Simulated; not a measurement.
# CoO2H, PBE0: a self-consistent calculation at fixed positions

Program: an electronic-structure code (development build), plane waves with its own PAW datasets. The cell is strained, with displaced atoms. It was generated, and needn't be a real material.

## Input

Lengths are in Å, energies in eV and positions fractional. Keys for the starting density, mixing and convergence are left out.

```yaml
crystal:
  lattice:
    - [2.942159, 0.035995, -0.010823]
    - [-1.439907, 2.48631, -0.067235]
    - [-1.47757, 0.685938, 4.423752]
  atoms:
    - { symbol: Co, position: [0.995394, 0.014369, 0.995942], spin: 3.0 }
    - { symbol: O, position: [0.414248, 0.601352, 0.208934] }
    - { symbol: O, position: [0.609053, 0.396883, 0.782836] }
    - { symbol: H, position: [0.497089, 0.498545, 0.484817] }
kpoints:
  mp_grid: { grid: [4, 4, 2], shift: [0, 0, 0] }
magnetization:
  spin_polarized: true
scf:
  occupations: { method: gaussian, width: 0.0782 }
hamiltonian:
  pseudopotentials: { kind: paw }
  xc: pbe0
basis:
  ecutwfc: 420
```

## Result

The hybrid ran on the mesh above. Its free energy and density were then corrected to a 7×7×4 mesh, by adding the change that a PBE run showed between the two meshes.

- Free energy: -6274.4579 eV per cell, -1568.6145 eV per atom (its zero depends on the PAW datasets)
- Valence electrons: 30
- k-points at the start of the run: 20
- Spin: collinear, with every site's spin moment under 0.01 μB

Electrons near each atom are the smooth valence density's integral over a sphere (radii in Å: Co 1.39, O 0.95, H 0.66). The spheres may overlap, only waves up to 11 Å⁻¹ are summed, and the values aren't ionic charges.

| Atom | Electrons |
|---|---|
| Co 1 | 17.68 |
| O 2 | 5.81 |
| O 3 | 5.78 |
| H 4 | 0.70 |

Long-wave Fourier components of the smooth valence density, as the integral over the cell of the density times exp(-iG·r), in electrons:

| h k l | d, Å | Re | Im |
|---|---|---|---|
| 0 0 1 | 4.437 | 16.1 | 0.37 |
| 1 0 0 | 2.500 | 4.47 | 0.79 |
| 0 1 0 | 2.484 | 4.54 | -1.05 |
| 1 -1 -1 | 2.455 | 4.16 | 1.76 |
| 1 0 -1 | 2.421 | 14.2 | -0.28 |
| 1 -1 0 | 2.366 | 13.4 | 1.10 |
| 0 1 1 | 2.297 | 13.8 | -0.56 |
| 0 0 2 | 2.218 | 4.49 | 0.27 |
| 0 1 -1 | 2.057 | 5.22 | -1.08 |
| 1 0 1 | 1.996 | 5.32 | 0.78 |
| 1 -1 -2 | 1.981 | 5.59 | 1.15 |
| 1 0 -2 | 1.880 | 14.2 | -0.82 |
| 1 -1 1 | 1.848 | 13.8 | 0.97 |
| 0 1 2 | 1.772 | 13.1 | -0.11 |

This state isn't known to be the ground state. A hybrid can settle in a wrong state on a partly filled d or f shell, so these values are doubtful.
